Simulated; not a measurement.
# NdCu, PBE: a self-consistent calculation at fixed positions

Program: an electronic-structure code (development build), plane waves with its own PAW datasets. The cell is a crystal's, with a point defect. It was generated, and needn't be a real material.

## Input

Lengths are in Å, energies in eV and positions fractional. Keys for the starting density, mixing and convergence are left out.

```yaml
crystal:
  lattice:
    - [3.629694, -0.026621, -0.018973]
    - [-0.026621, 3.618926, 0.030462]
    - [-0.018973, 0.030462, 3.573176]
  atoms:
    - { symbol: Nd, position: [0.404934, 0.526468, 0.399805] }
    - { symbol: Cu, position: [0.958683, 0.917566, 0.976211] }
kpoints:
  mp_grid: { grid: [5, 5, 5], shift: [0.5, 0.0, 0.5] }
magnetization:
  spin_polarized: false
scf:
  occupations: { method: fermi_dirac }
  lower_state_search: "off"
hamiltonian:
  pseudopotentials: { kind: paw }
  xc: pbe
basis:
  ecutwfc: 420
```

## Result

- Free energy: -13954.5278 eV per cell, -6977.2639 eV per atom (its zero depends on the PAW datasets)
- Energy extrapolated to zero smearing: -13954.2352 eV per cell
- Valence electrons: 33
- k-points at the start of the run: 63
- Spin: not polarised

Electrons near each atom are the smooth valence density's integral over a sphere (radii in Å: Nd 1.40, Cu 1.40). The spheres may overlap, only waves up to 11 Å⁻¹ are summed, and the values aren't ionic charges.

| Atom | Electrons |
|---|---|
| Nd 1 | 11.58 |
| Cu 2 | 18.43 |

Long-wave Fourier components of the smooth valence density, as its integral over the cell times exp(-iG·r), in electrons:

| h k l | d, Å | Re | Im |
|---|---|---|---|
| 1 0 0 | 3.629 | 8.58 | -0.50 |
| 0 1 0 | 3.618 | 5.75 | 9.15 |
| 0 0 1 | 3.573 | 9.10 | -2.36 |
| 1 -1 0 | 2.581 | 16.8 | 0.19 |
| 0 1 1 | 2.564 | 15.2 | 10.6 |
| 1 0 -1 | 2.559 | 18.5 | 1.31 |
| 1 1 0 | 2.544 | 14.2 | 11.5 |
| 1 0 1 | 2.533 | 13.9 | 10.1 |
| 0 1 -1 | 2.521 | 15.9 | 1.18 |
| 1 -1 -1 | 2.112 | 7.12 | -5.17 |
| 1 1 1 | 2.077 | 5.24 | 6.17 |
| 1 -1 1 | 2.073 | 10.9 | -4.81 |
| 1 1 -1 | 2.068 | 5.89 | 7.52 |
| 2 0 0 | 1.815 | 9.93 | 7.36 |

This state isn't known to be the ground state.
